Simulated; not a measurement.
# O2S6Na6P2, r2SCAN: a self-consistent calculation at fixed positions

Program: an electronic-structure code (development build), plane waves with its own PAW datasets. The cell is strained, with displaced atoms. It was generated, and needn't be a real material.

## Input

Lengths are in Å, energies in eV and positions fractional. Keys for the starting density, mixing and convergence are left out.

```yaml
crystal:
  lattice:
    - [4.779572, 5.803068, -0.055775]
    - [4.788486, -5.810411, -0.021515]
    - [0.04821, 0.017602, -5.954606]
  atoms:
    - { symbol: O, position: [0.79619, 0.196422, 0.386541] }
    - { symbol: O, position: [0.1933, 0.801448, 0.891566] }
    - { symbol: S, position: [0.613956, 0.376023, 0.736639] }
    - { symbol: S, position: [0.379782, 0.622823, 0.228605] }
    - { symbol: Na, position: [0.314441, 0.09039, 0.76057] }
    - { symbol: Na, position: [0.694217, 0.917805, 0.253956] }
    - { symbol: Na, position: [0.915331, 0.685839, 0.751198] }
    - { symbol: Na, position: [0.0851, 0.312131, 0.258479] }
    - { symbol: S, position: [0.692032, 0.948649, 0.768082] }
    - { symbol: S, position: [0.305474, 0.039153, 0.271374] }
    - { symbol: S, position: [0.037433, 0.30612, 0.780027] }
    - { symbol: S, position: [0.959342, 0.69265, 0.273202] }
    - { symbol: P, position: [0.80322, 0.206335, 0.644627] }
    - { symbol: P, position: [0.211442, 0.797059, 0.149821] }
    - { symbol: Na, position: [0.363895, 0.636401, 0.707864] }
    - { symbol: Na, position: [0.631015, 0.371113, 0.208346] }
kpoints:
  mp_grid: { grid: [3, 3, 3], shift: [0.0, 0.5, 0.0] }
magnetization:
  spin_polarized: false
scf:
  occupations: { method: fermi_dirac }
  lower_state_search: "off"
hamiltonian:
  pseudopotentials: { kind: paw }
  xc: r2scan
basis:
  ecutwfc: 500
```

## Result

- Free energy: -17039.0722 eV per cell, -1064.9420 eV per atom (its zero depends on the PAW datasets)
- Energy extrapolated to zero smearing: -17039.0722 eV per cell
- Valence electrons: 112
- k-points at the start of the run: 14
- Spin: not polarised

Electrons near each atom are the smooth valence density's integral over a sphere (radii in Å: O 0.95, S 1.32, Na 1.40, P 1.39). The spheres may overlap, only waves up to 11 Å⁻¹ are summed, and the values aren't ionic charges.

| Atom | Electrons |
|---|---|
| O 1 | 5.91 |
| O 2 | 5.91 |
| S 3 | 5.42 |
| S 4 | 5.51 |
| Na 5 | 8.28 |
| Na 6 | 8.29 |
| Na 7 | 8.29 |
| Na 8 | 8.28 |
| S 9 | 5.45 |
| S 10 | 5.57 |
| S 11 | 5.57 |
| S 12 | 5.51 |
| P 13 | 6.55 |
| P 14 | 6.73 |
| Na 15 | 8.27 |
| Na 16 | 8.26 |

Long-wave Fourier components of the smooth valence density, as the integral over the cell of the density times exp(-iG·r), in electrons:

| h k l | d, Å | Re | Im |
|---|---|---|---|
| 0 1 0 | 7.390 | 1.67 | 0.29 |
| 1 0 0 | 7.378 | 1.85 | -0.03 |
| 0 0 1 | 5.954 | 0.33 | -0.20 |
| 1 -1 0 | 5.807 | -13.1 | -0.16 |
| 1 1 0 | 4.784 | 6.42 | 0.51 |
| 1 0 1 | 4.671 | 7.17 | -8.86 |
| 0 1 1 | 4.656 | -7.31 | 7.85 |
| 0 1 -1 | 4.617 | 7.46 | 8.24 |
| 1 0 -1 | 4.597 | -7.88 | -8.64 |
| 1 -1 1 | 4.169 | 9.39 | -8.50 |
| 1 -1 -1 | 4.145 | -9.05 | -8.45 |
| 1 1 1 | 3.759 | 0.10 | -1.31 |
| 1 1 -1 | 3.700 | 0.26 | 0.34 |
| 0 2 0 | 3.695 | -15.7 | 0.00 |

This state isn't known to be the ground state.
